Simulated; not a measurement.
# Ba2MnMoO6, PBE: a self-consistent calculation at fixed positions

Program: an electronic-structure code (development build), plane waves with its own PAW datasets. The cell is a crystal's, with a point defect. It was generated, and needn't be a real material.

## Input

Lengths are in Å, energies in eV and positions fractional. Keys for the starting density, mixing and convergence are left out.

```yaml
crystal:
  lattice:
    - [0.23922, 3.964084, 3.998828]
    - [4.0901, 0.039863, 4.198185]
    - [4.056962, 4.130304, 0.073]
  atoms:
    - { symbol: Ba, position: [0.257012, 0.243267, 0.249417] }
    - { symbol: Ba, position: [0.748354, 0.744752, 0.750146] }
    - { symbol: Mn, position: [0.993341, 0.011429, 0.999674] }
    - { symbol: Mo, position: [0.499411, 0.501238, 0.492744] }
    - { symbol: O, position: [0.726563, 0.273235, 0.267292] }
    - { symbol: O, position: [0.275087, 0.72744, 0.268424] }
    - { symbol: O, position: [0.271511, 0.726745, 0.72748] }
    - { symbol: O, position: [0.722095, 0.273295, 0.732018] }
    - { symbol: O, position: [0.282981, 0.26499, 0.723297] }
    - { symbol: O, position: [0.719898, 0.722286, 0.285746] }
kpoints:
  mp_grid: { grid: [4, 4, 4], shift: [0.5, 0.0, 0.5] }
magnetization:
  spin_polarized: true
scf:
  occupations: { method: fermi_dirac }
hamiltonian:
  pseudopotentials: { kind: paw }
  xc: pbe
total_charge: 2
basis:
  ecutwfc: 420
```

## Result

- Free energy: -24188.4071 eV per cell, -2418.8407 eV per atom (its zero depends on the PAW datasets)
- Energy extrapolated to zero smearing: -24188.3278 eV per cell
- Valence electrons: 83
- k-points at the start of the run: 32
- Spin: collinear
- Total spin moment of the cell: about 3.2 μB

Electrons near each atom are the smooth valence density's integral over a sphere (radii in Å: Ba 1.40, Mn 1.40, Mo 1.40, O 0.95). The spheres may overlap, only waves up to 11 Å⁻¹ are summed, and the values aren't ionic charges. The spin moments are the program's own, from other spheres that don't overlap.

| Atom | Electrons | Spin moment, μB |
|---|---|---|
| Ba 1 | 7.35 | 0.00 |
| Ba 2 | 7.34 | 0.00 |
| Mn 3 | 13.87 | 3.22 |
| Mo 4 | 14.78 | 0.02 |
| O 5 | 5.73 | -0.04 |
| O 6 | 5.71 | -0.05 |
| O 7 | 5.68 | -0.10 |
| O 8 | 5.66 | -0.09 |
| O 9 | 5.67 | -0.08 |
| O 10 | 5.70 | -0.07 |

Long-wave Fourier components of the smooth valence density, as its integral over the cell times exp(-iG·r), in electrons:

| h k l | d, Å | Re | Im |
|---|---|---|---|
| 1 1 1 | 4.770 | -2.13 | -0.81 |
| 0 1 0 | 4.702 | -2.55 | -0.86 |
| 0 0 1 | 4.652 | -2.63 | -0.39 |
| 1 0 0 | 4.401 | -3.56 | 0.46 |
| 1 1 0 | 4.053 | 21.4 | -0.79 |
| 1 0 1 | 4.021 | 21.2 | 0.93 |
| 0 1 1 | 3.943 | 21.1 | -0.94 |
| 1 2 1 | 2.929 | 15.7 | -0.90 |
| 0 1 -1 | 2.904 | 15.6 | -1.62 |
| 1 1 2 | 2.893 | 15.3 | -0.05 |
| 2 1 1 | 2.808 | 15.0 | 0.67 |
| 1 -1 0 | 2.743 | 14.4 | 0.32 |
| 1 0 -1 | 2.733 | 14.6 | 0.01 |
| 1 2 0 | 2.496 | 4.41 | -0.60 |

This state isn't known to be the ground state.
